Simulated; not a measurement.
# B2Ru3, PBE: a self-consistent calculation at fixed positions

Program: an electronic-structure code (development build), plane waves with its own PAW datasets. The cell is a crystal's, with a point defect. It was generated, and needn't be a real material.

## Input

Lengths are in Å, energies in eV and positions fractional. Keys for the starting density, mixing and convergence are left out.

```yaml
crystal:
  lattice:
    - [5.605627, 0.090046, 0.279192]
    - [-2.724831, 4.688479, 0.06462]
    - [0.151746, 0.128166, 2.995196]
  atoms:
    - { symbol: B, position: [0.32874, 0.691385, 0.94772] }
    - { symbol: B, position: [0.644783, 0.336759, 0.014905] }
    - { symbol: Ru, position: [0.517034, 0.020967, 0.595286] }
    - { symbol: Ru, position: [0.48195, 0.501407, 0.479395] }
    - { symbol: Ru, position: [0.061319, 0.526566, 0.486627] }
kpoints:
  mp_grid: { grid: [4, 4, 6], shift: [0.0, 0.5, 0.0] }
magnetization:
  spin_polarized: false
scf:
  occupations: { method: gaussian, width: 0.0296 }
  lower_state_search: "off"
hamiltonian:
  pseudopotentials: { kind: paw }
  xc: pbe
basis:
  ecutwfc: 420
```

## Result

- Free energy: -17943.6990 eV per cell, -3588.7398 eV per atom (its zero depends on the PAW datasets)
- Energy extrapolated to zero smearing: -17943.6976 eV per cell
- Valence electrons: 54
- k-points at the start of the run: 48
- Spin: not polarised

Electrons near each atom are the smooth valence density's integral over a sphere (radii in Å: B 1.15, Ru 1.40). The spheres may overlap, only waves up to 11 Å⁻¹ are summed, and the values aren't ionic charges.

| Atom | Electrons |
|---|---|
| B 1 | 3.86 |
| B 2 | 3.07 |
| Ru 3 | 15.58 |
| Ru 4 | 15.40 |
| Ru 5 | 15.41 |

Long-wave Fourier components of the smooth valence density, as its integral over the cell times exp(-iG·r), in electrons:

| h k l | d, Å | Re | Im |
|---|---|---|---|
| 1 0 0 | 4.861 | -16.2 | -5.24 |
| 1 -1 0 | 4.751 | -14.8 | 3.69 |
| 0 1 0 | 4.719 | -14.5 | 0.76 |
| 0 0 1 | 2.976 | -24.1 | 3.73 |
| 2 -1 0 | 2.791 | -4.73 | 3.02 |
| 1 1 0 | 2.772 | -4.89 | 7.81 |
| 1 -2 0 | 2.711 | -6.23 | -2.36 |
| 1 0 1 | 2.697 | 5.96 | -1.16 |
| 0 1 1 | 2.618 | 9.05 | 5.95 |
| 1 -1 1 | 2.571 | 5.70 | -8.06 |
| 1 -1 -1 | 2.476 | 5.48 | 2.33 |
| 2 0 0 | 2.430 | 19.7 | -5.43 |
| 0 1 -1 | 2.428 | 7.82 | -6.27 |
| 1 0 -1 | 2.404 | 6.26 | 7.00 |

This state isn't known to be the ground state.
